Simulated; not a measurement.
# Au3In3La3, r2SCAN: a self-consistent calculation at fixed positions

Program: an electronic-structure code (development build), plane waves with its own PAW datasets. The cell matches entry 1510189 of the Crystallography Open Database, at 0.991 times its volume per atom.

## Input

Lengths are in Å, energies in eV and positions fractional. Keys for the starting density, mixing and convergence are left out.

```yaml
crystal:
  lattice:
    - [7.703172, 0.0, 0.0]
    - [-3.851586, 6.671145, 0.0]
    - [0.0, 0.0, 4.301694]
  atoms:
    - { symbol: Au, position: [0.0, 0.0, 0.5] }
    - { symbol: In, position: [0.245, 0.0, 0.0] }
    - { symbol: In, position: [0.755, 0.755, 0.0] }
    - { symbol: In, position: [0.0, 0.245, 0.0] }
    - { symbol: Au, position: [0.3333, 0.6667, 0.0] }
    - { symbol: Au, position: [0.6667, 0.3333, 0.0] }
    - { symbol: La, position: [0.585, 0.0, 0.5] }
    - { symbol: La, position: [0.415, 0.415, 0.5] }
    - { symbol: La, position: [0.0, 0.585, 0.5] }
kpoints:
  mp_grid: { grid: [3, 3, 4], shift: [0.0, 0.0, 0.5] }
magnetization:
  spin_polarized: false
scf:
  occupations: { method: fermi_dirac }
  lower_state_search: "off"
hamiltonian:
  pseudopotentials: { kind: paw }
  xc: r2scan
basis:
  ecutwfc: 500
```

## Result

- Free energy: -75127.8792 eV per cell, -8347.5421 eV per atom (its zero depends on the PAW datasets)
- Energy extrapolated to zero smearing: -75127.8210 eV per cell
- Valence electrons: 129
- k-points at the start of the run: 8
- Spin: not polarised

Electrons near each atom are the smooth valence density's integral over a sphere (radii in Å: Au 1.40, In 1.40, La 1.40). The spheres may overlap, only waves up to 11 Å⁻¹ are summed, and the values aren't ionic charges.

| Atom | Electrons |
|---|---|
| Au 1 | 17.98 |
| In 2 | 11.55 |
| In 3 | 11.55 |
| In 4 | 11.55 |
| Au 5 | 17.97 |
| Au 6 | 17.97 |
| La 7 | 8.20 |
| La 8 | 8.20 |
| La 9 | 8.20 |

Long-wave Fourier components of the smooth valence density, as its integral over the cell times exp(-iG·r), in electrons:

| h k l | d, Å | Re | Im |
|---|---|---|---|
| 1 0 0 | 6.671 | 5.92 | 0.00 |
| 0 1 0 | 6.671 | 5.92 | 0.00 |
| 1 -1 0 | 6.671 | 5.90 | 0.00 |
| 0 0 1 | 4.302 | 25.0 | 0.00 |
| 1 1 0 | 3.852 | 26.6 | -6.98 |
| 2 -1 0 | 3.852 | 26.6 | 6.98 |
| 1 -2 0 | 3.852 | 26.6 | -6.98 |
| 0 1 1 | 3.615 | -14.0 | 0.00 |
| 0 1 -1 | 3.615 | -14.0 | 0.00 |
| 1 0 1 | 3.615 | -14.0 | 0.00 |
| 1 0 -1 | 3.615 | -14.0 | 0.00 |
| 1 -1 1 | 3.615 | -14.1 | 0.00 |
| 1 -1 -1 | 3.615 | -14.1 | 0.00 |
| 2 0 0 | 3.336 | 0.85 | 0.00 |

This state isn't known to be the ground state.
